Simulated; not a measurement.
# Pb2Pt4O8, LDA: a self-consistent calculation at fixed positions

Program: an electronic-structure code (development build), plane waves with its own PAW datasets. The cell is strained, with displaced atoms. It was generated, and needn't be a real material.

## Input

Lengths are in Å, energies in eV and positions fractional. Keys for the starting density, mixing and convergence are left out.

```yaml
crystal:
  lattice:
    - [6.138861, -0.00653, -0.000297]
    - [-2.852886, 6.073273, 0.001484]
    - [-1.794091, -1.621723, 5.051867]
  atoms:
    - { symbol: Pb, position: [0.767664, 0.856088, 0.136614] }
    - { symbol: Pb, position: [0.229943, 0.129207, 0.850236] }
    - { symbol: Pt, position: [0.028149, 0.526457, 0.467008] }
    - { symbol: Pt, position: [0.507746, 0.998657, 0.495609] }
    - { symbol: Pt, position: [0.940625, 0.477204, 0.948837] }
    - { symbol: Pt, position: [0.503013, 0.489354, 0.543359] }
    - { symbol: O, position: [0.630287, 0.307997, 0.369379] }
    - { symbol: O, position: [0.415193, 0.710024, 0.690751] }
    - { symbol: O, position: [0.355691, 0.506242, 0.121875] }
    - { symbol: O, position: [0.672586, 0.487656, 0.883394] }
    - { symbol: O, position: [0.169342, 0.870988, 0.176207] }
    - { symbol: O, position: [0.808285, 0.158809, 0.86728] }
    - { symbol: O, position: [0.152046, 0.287604, 0.478637] }
    - { symbol: O, position: [0.854013, 0.707611, 0.512036] }
kpoints:
  mp_grid: { grid: [4, 3, 4], shift: [0.5, 0.5, 0.0] }
magnetization:
  spin_polarized: false
scf:
  occupations: { method: fermi_dirac }
  lower_state_search: "off"
hamiltonian:
  pseudopotentials: { kind: paw }
  xc: lda
basis:
  ecutwfc: 420
```

## Result

- Free energy: -76610.6129 eV per cell, -5472.1866 eV per atom (its zero depends on the PAW datasets)
- Energy extrapolated to zero smearing: -76610.5193 eV per cell
- Valence electrons: 148
- k-points at the start of the run: 24
- Spin: not polarised

Electrons near each atom are the smooth valence density's integral over a sphere (radii in Å: Pb 1.40, Pt 1.40, O 0.95). The spheres may overlap, only waves up to 11 Å⁻¹ are summed, and the values aren't ionic charges.

| Atom | Electrons |
|---|---|
| Pb 1 | 11.90 |
| Pb 2 | 11.82 |
| Pt 3 | 17.30 |
| Pt 4 | 16.98 |
| Pt 5 | 18.13 |
| Pt 6 | 17.82 |
| O 7 | 5.59 |
| O 8 | 5.66 |
| O 9 | 5.48 |
| O 10 | 6.16 |
| O 11 | 5.56 |
| O 12 | 5.66 |
| O 13 | 5.69 |
| O 14 | 5.62 |

Long-wave Fourier components of the smooth valence density, as the integral over the cell of the density times exp(-iG·r), in electrons:

| h k l | d, Å | Re | Im |
|---|---|---|---|
| 0 1 0 | 5.779 | -25.7 | -0.51 |
| 1 -1 0 | 5.334 | -7.99 | -5.59 |
| 0 0 1 | 5.052 | -18.3 | 5.29 |
| 1 0 0 | 5.050 | -1.81 | 5.55 |
| 1 0 -1 | 4.675 | 19.8 | 11.1 |
| 0 1 -1 | 4.556 | -3.02 | 3.08 |
| 1 -1 -1 | 3.996 | 6.44 | -2.05 |
| 1 -1 1 | 3.409 | 7.46 | 0.17 |
| 1 1 -1 | 3.357 | -10.8 | -12.4 |
| 0 1 1 | 3.332 | 15.3 | -6.67 |
| 1 -2 0 | 3.316 | 3.69 | 2.27 |
| 1 1 0 | 3.113 | -17.6 | -3.25 |
| 1 0 1 | 3.001 | 20.0 | 2.21 |
| 2 -1 -1 | 2.966 | -27.8 | -5.20 |

This state isn't known to be the ground state.
